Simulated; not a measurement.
# SnMnF6, LDA with spin-orbit coupling: a self-consistent calculation at fixed positions

Program: an electronic-structure code (development build), plane waves with its own PAW datasets. The cell is strained, with displaced atoms. It was generated, and needn't be a real material.

## Input

Lengths are in Å, energies in eV and positions fractional. Keys for the starting density, mixing and convergence are left out.

```yaml
crystal:
  lattice:
    - [2.697313, 4.783223, -0.03938]
    - [-2.76525, 4.822447, -0.063427]
    - [0.04359, -3.253588, 4.859621]
  atoms:
    - { symbol: Sn, position: [0.00275, 0.009446, 0.007212] }
    - { symbol: Mn, position: [0.503423, 0.502492, 0.495715], spin: 4.5, spin_axis: [0.49118, 0.87103, -0.00717] }
    - { symbol: F, position: [0.417858, 0.81237, 0.25539] }
    - { symbol: F, position: [0.016138, 0.420969, 0.254751] }
    - { symbol: F, position: [0.815632, 0.026308, 0.247475] }
    - { symbol: F, position: [0.580891, 0.206439, 0.761768] }
    - { symbol: F, position: [0.989845, 0.566612, 0.751203] }
    - { symbol: F, position: [0.199823, 0.972379, 0.747143] }
kpoints:
  mp_grid: { grid: [4, 4, 4], shift: [0.0, 0.5, 0.5] }
magnetization:
  noncollinear: true
  spin_orbit: true
scf:
  occupations: { method: fermi_dirac }
hamiltonian:
  pseudopotentials: { kind: paw_fr }
  xc: lda
basis:
  ecutwfc: 420
```

## Result

- Free energy: -14484.1961 eV per cell, -1810.5245 eV per atom (its zero depends on the PAW datasets)
- Energy extrapolated to zero smearing: -14484.1961 eV per cell
- Valence electrons: 71
- k-points at the start of the run: 64
- Spin: spinor wavefunctions
- Total spin moment of the cell: about (2.5, 4.3, 0.0) μB

Electrons near each atom are the smooth valence density's integral over a sphere (radii in Å: Sn 1.40, Mn 1.40, F 0.96). The spheres may overlap, only waves up to 11 Å⁻¹ are summed, and the values aren't ionic charges. The spin moments are the program's own, under a smooth weight round each atom that overlaps its neighbours', so an atom can show some of a neighbour's spin and they needn't add up to the total.

| Atom | Electrons | Spin moment (x, y, z), μB |
|---|---|---|
| Sn 1 | 12.31 | 0.00, 0.01, 0.00 |
| Mn 2 | 13.31 | 2.13, 3.79, -0.03 |
| F 3 | 6.62 | 0.02, 0.04, 0.00 |
| F 4 | 6.63 | 0.02, 0.03, 0.00 |
| F 5 | 6.63 | 0.02, 0.04, 0.00 |
| F 6 | 6.61 | 0.02, 0.03, 0.00 |
| F 7 | 6.59 | 0.02, 0.04, 0.00 |
| F 8 | 6.60 | 0.03, 0.04, 0.00 |

Long-wave Fourier components of the smooth valence density, as its integral over the cell times exp(-iG·r), in electrons:

| h k l | d, Å | Re | Im |
|---|---|---|---|
| 0 0 1 | 4.824 | -1.65 | -0.79 |
| 1 1 -1 | 4.587 | 4.66 | 1.31 |
| 0 1 0 | 4.512 | 3.45 | -1.04 |
| 1 0 0 | 4.483 | 4.28 | -0.41 |
| 0 1 -1 | 4.020 | 17.3 | -0.27 |
| 1 1 0 | 3.962 | 18.1 | -1.80 |
| 1 0 -1 | 3.959 | 16.3 | 0.80 |
| 1 1 -2 | 2.920 | 20.8 | 0.12 |
| 1 0 1 | 2.867 | 21.2 | -0.43 |
| 0 1 1 | 2.860 | 21.2 | -1.97 |
| 1 2 -1 | 2.779 | 3.33 | -1.73 |
| 2 1 -1 | 2.745 | 4.08 | -0.27 |
| 1 -1 0 | 2.731 | 2.53 | 0.18 |
| 0 1 -2 | 2.496 | -6.91 | 1.61 |

This state isn't known to be the ground state.
